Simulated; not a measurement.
# Gd4Ga4Br4, a composed functional +U: a self-consistent calculation at fixed positions

Program: an electronic-structure code (development build), plane waves with its own PAW datasets. The cell is a known structure type with other elements put in, at an estimated volume. It was generated, and needn't be a real material.

## Input

Lengths are in Å, energies in eV and positions fractional. Keys for the starting density, mixing and convergence are left out.

```yaml
crystal:
  lattice:
    - [7.779741, 0.0, 0.0]
    - [0.0, 4.9395, 0.0]
    - [0.0, 0.0, 7.969164]
  atoms:
    - { symbol: Gd, position: [0.191, 0.25, 0.982] }
    - { symbol: Gd, position: [0.309, 0.75, 0.482] }
    - { symbol: Gd, position: [0.691, 0.25, 0.518] }
    - { symbol: Gd, position: [0.809, 0.75, 0.018] }
    - { symbol: Ga, position: [0.588, 0.25, 0.821] }
    - { symbol: Ga, position: [0.912, 0.75, 0.321] }
    - { symbol: Ga, position: [0.088, 0.25, 0.679] }
    - { symbol: Ga, position: [0.412, 0.75, 0.179] }
    - { symbol: Br, position: [0.583, 0.25, 0.19] }
    - { symbol: Br, position: [0.917, 0.75, 0.69] }
    - { symbol: Br, position: [0.083, 0.25, 0.31] }
    - { symbol: Br, position: [0.417, 0.75, 0.81] }
kpoints:
  mp_grid: { grid: [3, 4, 3], shift: [0.5, 0.5, 0.0] }
magnetization:
  spin_polarized: false
scf:
  occupations: { method: gaussian, width: 0.0868 }
hamiltonian:
  pseudopotentials: { kind: paw }
  xc: { exchange: rpbe, correlation: pbe }
  hubbard:
    projectors: all-electron-ortho-atomic
    sites: [{ species: Gd, l: f, u_eff: 3.62 }]
basis:
  ecutwfc: 420
```

## Result

- Free energy: -63653.8941 eV per cell, -5304.4912 eV per atom (its zero depends on the PAW datasets)
- Energy extrapolated to zero smearing: -63653.8734 eV per cell
- Valence electrons: 152
- k-points at the start of the run: 8
- Spin: not polarised

Electrons near each atom are the smooth valence density's integral over a sphere (radii in Å: Gd 1.40, Ga 1.40, Br 1.40). The spheres may overlap, only waves up to 11 Å⁻¹ are summed, and the values aren't ionic charges.

| Atom | Electrons |
|---|---|
| Gd 1 | 16.01 |
| Gd 2 | 16.01 |
| Gd 3 | 16.01 |
| Gd 4 | 16.01 |
| Ga 5 | 11.93 |
| Ga 6 | 11.93 |
| Ga 7 | 11.93 |
| Ga 8 | 11.93 |
| Br 9 | 6.14 |
| Br 10 | 6.14 |
| Br 11 | 6.14 |
| Br 12 | 6.14 |

Eigenvalues of the Hubbard occupation matrices (for one spin):

- Gd 1 4f: 0.00 0.00 0.01 0.97 0.97 0.98 0.99
- Gd 2 4f: 0.00 0.00 0.01 0.97 0.97 0.98 0.99
- Gd 3 4f: 0.00 0.00 0.01 0.97 0.97 0.98 0.99
- Gd 4 4f: 0.00 0.00 0.01 0.97 0.97 0.98 0.99

Long-wave Fourier components of the smooth valence density, as its integral over the cell times exp(-iG·r), in electrons:

| h k l | d, Å | Re | Im |
|---|---|---|---|
| 1 0 1 | 5.567 | -2.04 | 0.00 |
| 1 0 -1 | 5.567 | -2.04 | 0.00 |
| 0 1 1 | 4.198 | 28.0 | 0.00 |
| 0 1 -1 | 4.198 | -28.0 | 0.00 |
| 0 0 2 | 3.985 | 11.6 | 0.00 |
| 2 0 0 | 3.890 | -11.1 | 0.00 |
| 1 1 1 | 3.695 | -33.7 | 0.00 |
| 1 1 -1 | 3.695 | -33.7 | 0.00 |
| 1 -1 1 | 3.695 | 33.7 | 0.00 |
| 1 -1 -1 | 3.695 | 33.7 | 0.00 |
| 1 0 2 | 3.546 | -1.25 | 0.00 |
| 1 0 -2 | 3.546 | 1.25 | 0.00 |
| 2 0 1 | 3.496 | 23.5 | 0.00 |
| 2 0 -1 | 3.496 | -23.5 | 0.00 |

This state isn't known to be the ground state.
